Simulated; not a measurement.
# Bi2K2F12, PBE: a self-consistent calculation at fixed positions

Program: an electronic-structure code (development build), plane waves with its own PAW datasets. The cell is disordered. It was generated, and needn't be a real material.

## Input

Lengths are in Å, energies in eV and positions fractional. Keys for the starting density, mixing and convergence are left out.

```yaml
crystal:
  lattice:
    - [6.236834, 0.02778, -1.718715]
    - [-0.302358, 6.208656, -0.070288]
    - [-0.21997, 0.141918, 7.572984]
  atoms:
    - { symbol: Bi, position: [0.737179, 0.861124, 0.587564] }
    - { symbol: Bi, position: [0.156515, 0.035925, 0.273959] }
    - { symbol: K, position: [0.034228, 0.378549, 0.649547] }
    - { symbol: K, position: [0.614401, 0.189507, 0.92907] }
    - { symbol: F, position: [0.50481, 0.67831, 0.279229] }
    - { symbol: F, position: [0.948158, 0.717154, 0.365853] }
    - { symbol: F, position: [0.368241, 0.548397, 0.035397] }
    - { symbol: F, position: [0.549678, 0.990946, 0.262743] }
    - { symbol: F, position: [0.047395, 0.881663, 0.929281] }
    - { symbol: F, position: [0.294745, 0.780998, 0.85333] }
    - { symbol: F, position: [0.712609, 0.791533, 0.154018] }
    - { symbol: F, position: [0.069238, 0.378367, 0.065651] }
    - { symbol: F, position: [0.733054, 0.496435, 0.245345] }
    - { symbol: F, position: [0.401373, 0.377385, 0.261915] }
    - { symbol: F, position: [0.485423, 0.549295, 0.650796] }
    - { symbol: F, position: [0.178305, 0.928735, 0.617074] }
kpoints:
  mp_grid: { grid: [3, 3, 3], shift: [0.0, 0.5, 0.0] }
magnetization:
  spin_polarized: false
scf:
  occupations: { method: fermi_dirac }
  lower_state_search: "off"
hamiltonian:
  pseudopotentials: { kind: paw }
  xc: pbe
basis:
  ecutwfc: 420
```

## Result

- Free energy: -37548.2384 eV per cell, -2346.7649 eV per atom (its zero depends on the PAW datasets)
- Energy extrapolated to zero smearing: -37548.0120 eV per cell
- Valence electrons: 132
- k-points at the start of the run: 14
- Spin: not polarised

Electrons near each atom are the smooth valence density's integral over a sphere (radii in Å: Bi 1.40, K 1.40, F 0.96). The spheres may overlap, only waves up to 11 Å⁻¹ are summed, and the values aren't ionic charges.

| Atom | Electrons |
|---|---|
| Bi 1 | 12.33 |
| Bi 2 | 12.27 |
| K 3 | 7.78 |
| K 4 | 7.78 |
| F 5 | 6.49 |
| F 6 | 6.57 |
| F 7 | 6.41 |
| F 8 | 6.57 |
| F 9 | 6.55 |
| F 10 | 6.44 |
| F 11 | 6.50 |
| F 12 | 6.55 |
| F 13 | 6.48 |
| F 14 | 6.49 |
| F 15 | 6.56 |
| F 16 | 6.57 |

Long-wave Fourier components of the smooth valence density, as its integral over the cell times exp(-iG·r), in electrons:

| h k l | d, Å | Re | Im |
|---|---|---|---|
| 0 0 1 | 7.244 | 1.04 | -19.7 |
| 0 1 0 | 6.212 | 4.28 | 22.5 |
| 1 0 0 | 6.180 | -4.50 | -3.81 |
| 1 0 -1 | 5.578 | -7.88 | -16.8 |
| 0 1 -1 | 4.722 | -5.28 | -11.2 |
| 0 1 1 | 4.708 | -7.23 | -6.50 |
| 1 -1 0 | 4.468 | 18.8 | 2.72 |
| 1 1 0 | 4.299 | 2.63 | -3.81 |
| 1 -1 -1 | 4.220 | -4.23 | 19.0 |
| 1 0 1 | 4.140 | 0.94 | 0.05 |
| 1 1 -1 | 4.085 | 18.1 | -8.10 |
| 1 0 -2 | 3.623 | 5.40 | 2.10 |
| 0 0 2 | 3.622 | -17.9 | -10.6 |
| 1 -1 1 | 3.490 | -17.2 | -10.6 |

This state isn't known to be the ground state.
